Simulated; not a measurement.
# H8Ru2Mg4, revPBE +U: a self-consistent calculation at fixed positions

Program: an electronic-structure code (development build), plane waves with its own PAW datasets. The cell is strained, with displaced atoms. It was generated, and needn't be a real material.

## Input

Lengths are in Å, energies in eV and positions fractional. Keys for the starting density, mixing and convergence are left out.

```yaml
crystal:
  lattice:
    - [3.517919, 4.34388, -0.107953]
    - [3.451258, -4.28836, 0.068954]
    - [0.026853, 0.101453, -4.748481]
  atoms:
    - { symbol: H, position: [0.25884, 0.706081, 0.479034] }
    - { symbol: H, position: [0.747751, 0.282318, 0.032692] }
    - { symbol: H, position: [0.737642, 0.319268, 0.512991] }
    - { symbol: H, position: [0.260245, 0.678287, 0.977847] }
    - { symbol: Ru, position: [0.101939, 0.877614, 0.785847] }
    - { symbol: Ru, position: [0.863933, 0.169155, 0.259234] }
    - { symbol: H, position: [0.876126, 0.666515, 0.768973] }
    - { symbol: H, position: [0.116552, 0.37649, 0.295199] }
    - { symbol: H, position: [0.626409, 0.847417, 0.212186] }
    - { symbol: H, position: [0.327011, 0.127957, 0.713278] }
    - { symbol: Mg, position: [0.688539, 0.00478, 0.775591] }
    - { symbol: Mg, position: [0.346486, 0.071951, 0.246296] }
    - { symbol: Mg, position: [0.941884, 0.670677, 0.207197] }
    - { symbol: Mg, position: [0.044396, 0.366596, 0.785894] }
kpoints:
  mp_grid: { grid: [4, 4, 4], shift: [0.0, 0.0, 0.0] }
magnetization:
  spin_polarized: false
scf:
  occupations: { method: cold, width: 0.2314 }
  lower_state_search: "off"
hamiltonian:
  pseudopotentials: { kind: paw }
  xc: revpbe
  hubbard:
    projectors: all-electron-ortho-atomic
    sites: [{ species: Ru, l: d, u_eff: 2.81 }]
basis:
  ecutwfc: 420
```

## Result

- Free energy: -19596.2313 eV per cell, -1399.7308 eV per atom (its zero depends on the PAW datasets)
- Energy extrapolated to zero smearing: -19596.2313 eV per cell
- Valence electrons: 80
- k-points at the start of the run: 36
- Spin: not polarised

Electrons near each atom are the smooth valence density's integral over a sphere (radii in Å: H 0.66, Ru 1.40, Mg 1.40). The spheres may overlap, only waves up to 11 Å⁻¹ are summed, and the values aren't ionic charges.

| Atom | Electrons |
|---|---|
| H 1 | 0.61 |
| H 2 | 0.85 |
| H 3 | 0.71 |
| H 4 | 0.66 |
| Ru 5 | 15.67 |
| Ru 6 | 15.80 |
| H 7 | 0.80 |
| H 8 | 0.73 |
| H 9 | 0.63 |
| H 10 | 0.70 |
| Mg 11 | 9.24 |
| Mg 12 | 8.98 |
| Mg 13 | 9.29 |
| Mg 14 | 9.25 |

Eigenvalues of the Hubbard occupation matrices (for one spin):

- Ru 5 4d: 0.59 0.61 0.92 0.94 0.95
- Ru 6 4d: 0.59 0.63 0.92 0.94 0.94

Long-wave Fourier components of the smooth valence density, as its integral over the cell times exp(-iG·r), in electrons:

| h k l | d, Å | Re | Im |
|---|---|---|---|
| 1 0 0 | 5.462 | 28.6 | 3.67 |
| 0 1 0 | 5.380 | 22.0 | -5.07 |
| 0 0 1 | 4.745 | 7.70 | -0.39 |
| 1 -1 0 | 4.313 | -14.0 | -1.80 |
| 1 0 1 | 3.646 | 11.4 | 3.12 |
| 0 1 -1 | 3.591 | 9.55 | 1.29 |
| 0 1 1 | 3.528 | -7.54 | 4.93 |
| 1 0 -1 | 3.522 | -1.98 | -3.63 |
| 1 1 0 | 3.484 | 0.36 | 3.24 |
| 1 -1 1 | 3.260 | -5.62 | -0.38 |
| 1 -1 -1 | 3.127 | 4.13 | -3.59 |
| 1 1 1 | 2.823 | -6.79 | 4.80 |
| 1 1 -1 | 2.794 | 3.42 | -0.87 |
| 2 0 0 | 2.731 | 2.09 | 2.79 |

This state isn't known to be the ground state.
